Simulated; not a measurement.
# NiF6Pt, r2SCAN +U: a self-consistent calculation at fixed positions

Program: an electronic-structure code (development build), plane waves with its own PAW datasets. The cell matches entry 1536617 of the Crystallography Open Database, at 1.047 times its volume per atom.

## Input

Lengths are in Å, energies in eV and positions fractional. Keys for the starting density, mixing and convergence are left out.

```yaml
crystal:
  lattice:
    - [2.50303074, 1.44512708, 4.63035301]
    - [-2.50303074, 1.44512708, 4.63035301]
    - [0.0, -2.89025416, 4.63035301]
  atoms:
    - { symbol: Ni, position: [0.5, 0.5, 0.5] }
    - { symbol: F, position: [0.242, 0.627, 0.882] }
    - { symbol: F, position: [0.882, 0.242, 0.627] }
    - { symbol: F, position: [0.627, 0.882, 0.242] }
    - { symbol: F, position: [0.758, 0.373, 0.118] }
    - { symbol: F, position: [0.118, 0.758, 0.373] }
    - { symbol: F, position: [0.373, 0.118, 0.758] }
    - { symbol: Pt, position: [0.0, 0.0, 0.0] }
kpoints:
  mp_grid: { grid: [4, 4, 4], shift: [0.0, 0.0, 0.0] }
magnetization:
  spin_polarized: true
scf:
  occupations: { method: fermi_dirac }
hamiltonian:
  pseudopotentials: { kind: paw }
  xc: r2scan
  hubbard:
    projectors: all-electron-ortho-atomic
    sites: [{ species: Ni, l: d, u_eff: 4.07 }]
basis:
  ecutwfc: 500
```

## Result

- Free energy: -23237.2990 eV per cell, -2904.6624 eV per atom (its zero depends on the PAW datasets)
- Energy extrapolated to zero smearing: -23237.2990 eV per cell
- Valence electrons: 78
- k-points at the start of the run: 14
- Spin: collinear
- Total spin moment of the cell: about 2.0 μB

Electrons near each atom are the smooth valence density's integral over a sphere (radii in Å: Ni 1.38, F 0.96, Pt 1.40). The spheres may overlap, only waves up to 11 Å⁻¹ are summed, and the values aren't ionic charges. The spin moments are the program's own, from other spheres that don't overlap.

| Atom | Electrons | Spin moment, μB |
|---|---|---|
| Ni 1 | 17.53 | 1.76 |
| F 2 | 6.77 | 0.02 |
| F 3 | 6.77 | 0.02 |
| F 4 | 6.77 | 0.02 |
| F 5 | 6.77 | 0.02 |
| F 6 | 6.77 | 0.02 |
| F 7 | 6.77 | 0.02 |
| Pt 8 | 17.62 | 0.03 |

Eigenvalues of the Hubbard occupation matrices (spin up; spin down):

- Ni 1 3d: 0.99 0.99 1.00 1.00 1.00; 0.08 0.08 1.00 1.00 1.00

Long-wave Fourier components of the smooth valence density, as its integral over the cell times exp(-iG·r), in electrons:

| h k l | d, Å | Re | Im |
|---|---|---|---|
| 1 1 1 | 4.630 | -1.29 | 0.00 |
| 0 1 0 | 4.138 | -0.72 | 0.00 |
| 1 0 0 | 4.138 | -0.72 | 0.00 |
| 0 0 1 | 4.138 | -0.72 | 0.00 |
| 1 1 0 | 3.678 | 31.3 | 0.00 |
| 0 1 1 | 3.678 | 31.3 | 0.00 |
| 1 0 1 | 3.678 | 31.3 | 0.00 |
| 1 2 1 | 2.710 | 18.3 | 0.00 |
| 2 1 1 | 2.710 | 18.3 | 0.00 |
| 1 1 2 | 2.710 | 18.3 | 0.00 |
| 0 1 -1 | 2.503 | 7.21 | 0.00 |
| 1 0 -1 | 2.503 | 7.21 | 0.00 |
| 1 -1 0 | 2.503 | 7.21 | 0.00 |
| 2 2 1 | 2.339 | -4.38 | 0.00 |

This state isn't known to be the ground state.
